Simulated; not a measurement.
# N6FeC6Ag3Co, r2SCAN: a self-consistent calculation at fixed positions

Program: an electronic-structure code (development build), plane waves with its own PAW datasets. The cell is a crystal's, with a point defect. It was generated, and needn't be a real material.

## Input

Lengths are in Å, energies in eV and positions fractional. Keys for the starting density, mixing and convergence are left out.

```yaml
crystal:
  lattice:
    - [6.989079, 0.056429, 0.076195]
    - [-3.445671, 5.963398, -0.197139]
    - [0.085297, -0.205583, 7.929362]
  atoms:
    - { symbol: "N", position: [0.334374, 0.005227, 0.268377] }
    - { symbol: "N", position: [0.015518, 0.367814, 0.287681] }
    - { symbol: "N", position: [0.665825, 0.648426, 0.265827] }
    - { symbol: "N", position: [0.002851, 0.66584, 0.734583] }
    - { symbol: "N", position: [0.669672, 0.002455, 0.71027] }
    - { symbol: "N", position: [0.35991, 0.348722, 0.722231] }
    - { symbol: Fe, position: [0.996358, 0.003321, 0.004988] }
    - { symbol: C, position: [0.23569, 0.014201, 0.148318] }
    - { symbol: C, position: [0.99391, 0.224489, 0.161455] }
    - { symbol: C, position: [0.784892, 0.78018, 0.168786] }
    - { symbol: C, position: [0.998284, 0.782365, 0.842542] }
    - { symbol: C, position: [0.754291, 0.993786, 0.832083] }
    - { symbol: C, position: [0.235251, 0.232762, 0.847782] }
    - { symbol: Ag, position: [0.506357, 0.014681, 0.502922] }
    - { symbol: Ag, position: [0.97474, 0.474107, 0.509281] }
    - { symbol: Ag, position: [0.502949, 0.508104, 0.504424] }
    - { symbol: Co, position: [0.306331, 0.628364, 0.973362] }
kpoints:
  mp_grid: { grid: [3, 3, 3], shift: [0.5, 0.0, 0.5] }
magnetization:
  spin_polarized: false
scf:
  occupations: { method: fermi_dirac, width: 0.0726 }
  lower_state_search: "off"
hamiltonian:
  pseudopotentials: { kind: paw }
  xc: r2scan
total_charge: -1
basis:
  ecutwfc: 500
```

## Result

- Free energy: -36229.3655 eV per cell, -2131.1391 eV per atom (its zero depends on the PAW datasets)
- Energy extrapolated to zero smearing: -36229.2780 eV per cell
- Valence electrons: 145
- k-points at the start of the run: 14
- Spin: not polarised

Electrons near each atom are the smooth valence density's integral over a sphere (radii in Å: N 1.02, Fe 1.40, C 1.06, Ag 1.40, Co 1.39). The spheres may overlap, only waves up to 11 Å⁻¹ are summed, and the values aren't ionic charges.

| Atom | Electrons |
|---|---|
| N 1 | 5.23 |
| N 2 | 5.11 |
| N 3 | 5.28 |
| N 4 | 5.41 |
| N 5 | 5.39 |
| N 6 | 5.04 |
| Fe 7 | 16.57 |
| C 8 | 4.39 |
| C 9 | 4.06 |
| C 10 | 4.46 |
| C 11 | 4.67 |
| C 12 | 4.52 |
| C 13 | 3.98 |
| Ag 14 | 18.02 |
| Ag 15 | 18.22 |
| Ag 16 | 18.01 |
| Co 17 | 15.83 |

Long-wave Fourier components of the smooth valence density, as its integral over the cell times exp(-iG·r), in electrons:

| h k l | d, Å | Re | Im |
|---|---|---|---|
| 0 0 1 | 7.920 | -14.8 | 3.97 |
| 1 0 0 | 6.080 | -0.17 | -10.5 |
| 1 -1 0 | 5.990 | -0.70 | 13.1 |
| 0 1 0 | 5.985 | -5.47 | 7.46 |
| 0 1 -1 | 4.901 | 26.1 | 16.4 |
| 1 -1 1 | 4.886 | 25.5 | 10.6 |
| 1 0 -1 | 4.840 | 27.6 | -15.7 |
| 1 0 1 | 4.806 | 30.6 | -19.5 |
| 1 -1 -1 | 4.676 | 30.7 | 15.0 |
| 0 1 1 | 4.658 | 21.8 | 11.3 |
| 0 0 2 | 3.960 | 40.9 | 0.30 |
| 2 -1 0 | 3.494 | -3.22 | 0.23 |
| 1 1 0 | 3.490 | -3.05 | 3.56 |
| 1 -2 0 | 3.440 | -2.31 | -9.07 |

This state isn't known to be the ground state.
